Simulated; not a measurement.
# Al2V4O8, PBE +U: a self-consistent calculation at fixed positions

Program: an electronic-structure code (development build), plane waves with its own PAW datasets. The cell is strained, with displaced atoms. It was generated, and needn't be a real material.

## Input

Lengths are in Å, energies in eV and positions fractional. Keys for the starting density, mixing and convergence are left out.

```yaml
crystal:
  lattice:
    - [-0.065019, 4.177561, 4.111137]
    - [4.002418, -0.049185, 4.095302]
    - [3.939159, 4.098468, 0.014074]
  atoms:
    - { symbol: Al, position: [0.001881, 0.002231, 0.987732] }
    - { symbol: Al, position: [0.252892, 0.27113, 0.240644] }
    - { symbol: V, position: [0.620349, 0.612979, 0.637704] }
    - { symbol: V, position: [0.126009, 0.628386, 0.633203] }
    - { symbol: V, position: [0.624788, 0.627159, 0.116622] }
    - { symbol: V, position: [0.630273, 0.130125, 0.61563] }
    - { symbol: O, position: [0.372763, 0.375094, 0.384387] }
    - { symbol: O, position: [0.385444, 0.871423, 0.866736] }
    - { symbol: O, position: [0.366838, 0.377877, 0.876241] }
    - { symbol: O, position: [0.872888, 0.371738, 0.881564] }
    - { symbol: O, position: [0.874674, 0.361478, 0.390158] }
    - { symbol: O, position: [0.868926, 0.871653, 0.880886] }
    - { symbol: O, position: [0.370552, 0.872173, 0.381359] }
    - { symbol: O, position: [0.873256, 0.879684, 0.374177] }
kpoints:
  mp_grid: { grid: [4, 4, 4], shift: [0.5, 0.5, 0.5] }
magnetization:
  spin_polarized: true
scf:
  occupations: { method: fermi_dirac }
hamiltonian:
  pseudopotentials: { kind: paw }
  xc: pbe
  hubbard:
    projectors: all-electron-ortho-atomic
    sites: [{ species: V, l: d, u_eff: 4.28 }]
basis:
  ecutwfc: 420
```

## Result

- Free energy: -17267.1823 eV per cell, -1233.3702 eV per atom (its zero depends on the PAW datasets)
- Energy extrapolated to zero smearing: -17267.1779 eV per cell
- Valence electrons: 106
- k-points at the start of the run: 32
- Spin: collinear
- Total spin moment of the cell: about 0.0 μB

Electrons near each atom are the smooth valence density's integral over a sphere (radii in Å: Al 1.40, V 1.40, O 0.95). The spheres may overlap, only waves up to 11 Å⁻¹ are summed, and the values aren't ionic charges. The spin moments are the program's own, from other spheres that don't overlap.

| Atom | Electrons | Spin moment, μB |
|---|---|---|
| Al 1 | 4.18 | 0.00 |
| Al 2 | 4.25 | 0.00 |
| V 3 | 12.94 | 1.93 |
| V 4 | 12.79 | -1.60 |
| V 5 | 12.91 | -1.95 |
| V 6 | 12.85 | 1.60 |
| O 7 | 5.90 | 0.01 |
| O 8 | 5.87 | -0.01 |
| O 9 | 5.92 | -0.01 |
| O 10 | 5.88 | 0.01 |
| O 11 | 5.86 | 0.00 |
| O 12 | 5.90 | 0.01 |
| O 13 | 5.82 | 0.01 |
| O 14 | 5.84 | -0.01 |

Long-wave Fourier components of the smooth valence density, as the integral over the cell of the density times exp(-iG·r), in electrons:

| h k l | d, Å | Re | Im |
|---|---|---|---|
| 1 0 0 | 4.779 | -13.7 | 13.7 |
| 0 1 0 | 4.755 | -14.0 | 12.8 |
| 1 1 1 | 4.678 | -14.1 | -13.1 |
| 0 0 1 | 4.658 | -12.9 | 14.9 |
| 1 0 1 | 4.161 | -0.03 | 0.03 |
| 1 1 0 | 4.096 | 2.05 | -0.14 |
| 0 1 1 | 4.002 | -1.82 | 0.11 |
| 1 -1 0 | 2.931 | 1.07 | 1.08 |
| 2 1 1 | 2.930 | 0.79 | 0.91 |
| 0 1 -1 | 2.909 | 0.62 | 3.56 |
| 1 0 -1 | 2.863 | 0.60 | 1.16 |
| 1 2 1 | 2.862 | 0.63 | -1.00 |
| 1 1 2 | 2.840 | 0.36 | -0.98 |
| 2 0 1 | 2.524 | 10.8 | 9.33 |

This state isn't known to be the ground state.
